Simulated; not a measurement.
# W2BiCuO8, PBE: a self-consistent calculation at fixed positions

Program: an electronic-structure code (development build), plane waves with its own PAW datasets. The cell is disordered. It was generated, and needn't be a real material.

## Input

Lengths are in Å, energies in eV and positions fractional. Keys for the starting density, mixing and convergence are left out.

```yaml
crystal:
  lattice:
    - [5.782482, 0.457885, 0.13879]
    - [-1.015555, 4.462272, -0.569345]
    - [0.160029, 0.585808, 6.160655]
  atoms:
    - { symbol: W, position: [0.306812, 0.396453, 0.380115] }
    - { symbol: W, position: [0.608153, 0.937233, 0.145944] }
    - { symbol: Bi, position: [0.793457, 0.334682, 0.519901] }
    - { symbol: Cu, position: [0.861079, 0.475684, 0.959987] }
    - { symbol: O, position: [0.002335, 0.70572, 0.27508] }
    - { symbol: O, position: [0.495657, 0.117631, 0.788088] }
    - { symbol: O, position: [0.053996, 0.109077, 0.797315] }
    - { symbol: O, position: [0.596024, 0.718121, 0.7038] }
    - { symbol: O, position: [0.236438, 0.658315, 0.026023] }
    - { symbol: O, position: [0.184459, 0.05454, 0.061487] }
    - { symbol: O, position: [0.084144, 0.919219, 0.527795] }
    - { symbol: O, position: [0.410324, 0.921928, 0.525577] }
kpoints:
  mp_grid: { grid: [3, 4, 3], shift: [0.0, 0.5, 0.0] }
magnetization:
  spin_polarized: false
scf:
  occupations: { method: fermi_dirac }
  lower_state_search: "off"
hamiltonian:
  pseudopotentials: { kind: paw }
  xc: pbe
basis:
  ecutwfc: 420
```

## Result

- Free energy: -44297.0621 eV per cell, -3691.4218 eV per atom (its zero depends on the PAW datasets)
- Energy extrapolated to zero smearing: -44296.8820 eV per cell
- Valence electrons: 110
- k-points at the start of the run: 18
- Spin: not polarised

Electrons near each atom are the smooth valence density's integral over a sphere (radii in Å: W 1.40, Bi 1.40, Cu 1.40, O 0.95). The spheres may overlap, only waves up to 11 Å⁻¹ are summed, and the values aren't ionic charges.

| Atom | Electrons |
|---|---|
| W 1 | 11.73 |
| W 2 | 11.71 |
| Bi 3 | 12.70 |
| Cu 4 | 18.12 |
| O 5 | 5.39 |
| O 6 | 5.33 |
| O 7 | 5.30 |
| O 8 | 5.32 |
| O 9 | 5.30 |
| O 10 | 5.27 |
| O 11 | 5.32 |
| O 12 | 5.35 |

Long-wave Fourier components of the smooth valence density, as the integral over the cell of the density times exp(-iG·r), in electrons:

| h k l | d, Å | Re | Im |
|---|---|---|---|
| 0 0 1 | 6.178 | 3.55 | -1.76 |
| 1 0 0 | 5.732 | 5.01 | 6.43 |
| 0 1 0 | 4.560 | -4.20 | -3.32 |
| 1 0 1 | 4.316 | -0.51 | 8.06 |
| 1 0 -1 | 4.097 | 16.4 | 5.79 |
| 1 -1 0 | 3.849 | -18.1 | -9.17 |
| 0 1 -1 | 3.721 | -10.6 | 4.34 |
| 0 1 1 | 3.619 | 1.16 | 7.12 |
| 1 -1 1 | 3.358 | -3.87 | -4.48 |
| 1 1 0 | 3.341 | -9.49 | -15.9 |
| 1 -1 -1 | 3.183 | -13.8 | -2.85 |
| 0 0 2 | 3.089 | 18.9 | 1.66 |
| 1 1 1 | 2.950 | 4.87 | -3.86 |
| 1 1 -1 | 2.928 | -30.8 | -11.3 |

This state isn't known to be the ground state.
